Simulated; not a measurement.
# Yb2Cs2Se6Zn2, PBE: a self-consistent calculation at fixed positions

Program: an electronic-structure code (development build), plane waves with its own PAW datasets. The cell is strained, with displaced atoms. It was generated, and needn't be a real material.

## Input

Lengths are in Å, energies in eV and positions fractional. Keys for the starting density, mixing and convergence are left out.

```yaml
crystal:
  lattice:
    - [4.041275, 0.003965, 0.016586]
    - [2.012977, -7.78034, 0.008108]
    - [-0.043875, -0.000253, -10.698673]
  atoms:
    - { symbol: Yb, position: [0.003337, 0.990399, 0.998736] }
    - { symbol: Yb, position: [0.975553, 0.980243, 0.496173] }
    - { symbol: Cs, position: [0.734439, 0.53643, 0.762215] }
    - { symbol: Cs, position: [0.279656, 0.477273, 0.248424] }
    - { symbol: Se, position: [0.36741, 0.249338, 0.946521] }
    - { symbol: Se, position: [0.625632, 0.77878, 0.437942] }
    - { symbol: Se, position: [0.61486, 0.785008, 0.047898] }
    - { symbol: Se, position: [0.34994, 0.248633, 0.562206] }
    - { symbol: Se, position: [0.056123, 0.884888, 0.737832] }
    - { symbol: Se, position: [0.924498, 0.109809, 0.245468] }
    - { symbol: Zn, position: [0.48079, 0.067094, 0.740856] }
    - { symbol: Zn, position: [0.575073, 0.933883, 0.237008] }
kpoints:
  mp_grid: { grid: [5, 3, 2], shift: [0.5, 0.5, 0.0] }
magnetization:
  spin_polarized: false
scf:
  occupations: { method: fermi_dirac }
  lower_state_search: "off"
hamiltonian:
  pseudopotentials: { kind: paw }
  xc: pbe
basis:
  ecutwfc: 420
```

## Result

- Free energy: -78397.8956 eV per cell, -6533.1580 eV per atom (its zero depends on the PAW datasets)
- Energy extrapolated to zero smearing: -78397.6828 eV per cell
- Valence electrons: 186
- k-points at the start of the run: 16
- Spin: not polarised

Electrons near each atom are the smooth valence density's integral over a sphere (radii in Å: Yb 1.40, Cs 1.40, Se 1.40, Zn 1.40). The spheres may overlap, only waves up to 11 Å⁻¹ are summed, and the values aren't ionic charges.

| Atom | Electrons |
|---|---|
| Yb 1 | 22.12 |
| Yb 2 | 22.15 |
| Cs 3 | 6.71 |
| Cs 4 | 6.71 |
| Se 5 | 14.99 |
| Se 6 | 15.21 |
| Se 7 | 15.24 |
| Se 8 | 15.01 |
| Se 9 | 15.19 |
| Se 10 | 15.22 |
| Zn 11 | 11.36 |
| Zn 12 | 11.59 |

Long-wave Fourier components of the smooth valence density, as its integral over the cell times exp(-iG·r), in electrons:

| h k l | d, Å | Re | Im |
|---|---|---|---|
| 0 0 1 | 10.698 | 1.01 | 0.14 |
| 0 1 0 | 7.782 | 79.3 | 4.38 |
| 0 1 1 | 6.293 | 7.41 | -4.10 |
| 0 1 -1 | 6.293 | -7.72 | 0.86 |
| 0 0 2 | 5.349 | 23.4 | -2.93 |
| 0 1 2 | 4.408 | 13.1 | -0.89 |
| 0 1 -2 | 4.408 | 17.5 | 7.22 |
| 1 0 0 | 3.913 | 6.74 | 4.91 |
| 1 1 0 | 3.910 | 1.47 | 12.4 |
| 0 2 0 | 3.891 | 13.1 | 15.7 |
| 1 0 -1 | 3.685 | -21.9 | -1.98 |
| 1 1 -1 | 3.682 | 11.4 | -3.18 |
| 1 0 1 | 3.666 | 17.0 | -1.44 |
| 1 1 1 | 3.663 | -10.6 | -5.63 |

This state isn't known to be the ground state.
